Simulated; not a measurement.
# Hf4Au2TbSi2Os2, a composed functional +U: a self-consistent calculation at fixed positions

Program: an electronic-structure code (development build), plane waves with its own PAW datasets. The cell is a stack of two films. It was generated, and needn't be a real material.

## Input

Lengths are in Å, energies in eV and positions fractional. Keys for the starting density, mixing and convergence are left out.

```yaml
crystal:
  lattice:
    - [4.451406, 0.029637, -0.042109]
    - [2.187984, -5.596518, 0.067019]
    - [-0.08723, -0.143355, 8.939526]
  atoms:
    - { symbol: Hf, position: [0.595932, 0.21057, 0.148009] }
    - { symbol: Hf, position: [0.089051, 0.215092, 0.423566] }
    - { symbol: Hf, position: [0.920384, 0.563688, 0.136403] }
    - { symbol: Hf, position: [0.411051, 0.562992, 0.41589] }
    - { symbol: Au, position: [0.255279, 0.891408, 0.141475] }
    - { symbol: Au, position: [0.746794, 0.908125, 0.426013] }
    - { symbol: Tb, position: [0.303386, 0.868063, 0.664237], spin: 6.0 }
    - { symbol: Si, position: [0.611992, 0.223337, 0.819719] }
    - { symbol: Si, position: [0.817806, 0.807604, 0.903352] }
    - { symbol: Os, position: [0.419228, 0.604622, 0.955726], spin: 2.0 }
    - { symbol: Os, position: [0.002907, 0.46179, 0.772006], spin: 2.0 }
kpoints:
  mp_grid: { grid: [4, 3, 2], shift: [0.5, 0.5, 0.5] }
magnetization:
  spin_polarized: true
scf:
  occupations: { method: fermi_dirac }
hamiltonian:
  pseudopotentials: { kind: paw }
  xc:
    exchange: { pbe: { weight: 1.0, kappa: 0.677, mu: 0.2537 } }
    correlation: pbe
  hubbard:
    projectors: all-electron-ortho-atomic
    sites: [{ species: Tb, l: f, u_eff: 5.67 }]
basis:
  ecutwfc: 420
```

## Result

- Free energy: -123558.5266 eV per cell, -11232.5933 eV per atom (its zero depends on the PAW datasets)
- Energy extrapolated to zero smearing: -123558.3870 eV per cell
- Valence electrons: 201
- k-points at the start of the run: 12
- Spin: collinear

Electrons near each atom are the smooth valence density's integral over a sphere (radii in Å: Hf 1.40, Au 1.40, Tb 1.40, Si 1.40, Os 1.40). The spheres may overlap, only waves up to 11 Å⁻¹ are summed, and the values aren't ionic charges. The spin moments are the program's own, from other spheres that don't overlap.

| Atom | Electrons | Spin moment, μB |
|---|---|---|
| Hf 1 | 23.99 | 0.00 |
| Hf 2 | 24.00 | 0.00 |
| Hf 3 | 24.20 | 0.00 |
| Hf 4 | 23.96 | 0.02 |
| Au 5 | 18.18 | 0.00 |
| Au 6 | 17.96 | 0.00 |
| Tb 7 | 16.84 | 6.08 |
| Si 8 | 3.41 | 0.00 |
| Si 9 | 3.99 | 0.00 |
| Os 10 | 15.26 | -0.01 |
| Os 11 | 14.70 | -0.03 |

Eigenvalues of the Hubbard occupation matrices (spin up; spin down):

- Tb 7 4f: 1.00 1.00 1.00 1.00 1.00 1.00 1.00; 0.00 0.01 0.01 0.01 0.01 0.01 0.99

Long-wave Fourier components of the smooth valence density, as its integral over the cell times exp(-iG·r), in electrons:

| h k l | d, Å | Re | Im |
|---|---|---|---|
| 0 0 1 | 8.935 | -5.30 | -44.8 |
| 0 1 0 | 5.609 | -16.6 | 9.27 |
| 0 1 1 | 4.819 | -29.2 | 3.62 |
| 0 1 -1 | 4.684 | -4.00 | 6.88 |
| 0 0 2 | 4.468 | 10.4 | -7.30 |
| 1 0 0 | 4.155 | -3.46 | -16.3 |
| 1 1 0 | 4.119 | 7.02 | -11.9 |
| 1 0 -1 | 3.811 | -16.4 | 8.45 |
| 1 1 -1 | 3.749 | -16.1 | 14.7 |
| 1 1 1 | 3.732 | 11.3 | 9.47 |
| 1 0 1 | 3.726 | 7.71 | 18.0 |
| 0 1 2 | 3.549 | 4.58 | -9.37 |
| 0 1 -2 | 3.442 | -8.04 | 18.6 |
| 1 0 -2 | 3.088 | -14.0 | -2.36 |

This state isn't known to be the ground state. An open f shell has many self-consistent states, and a run often ends in a higher one.
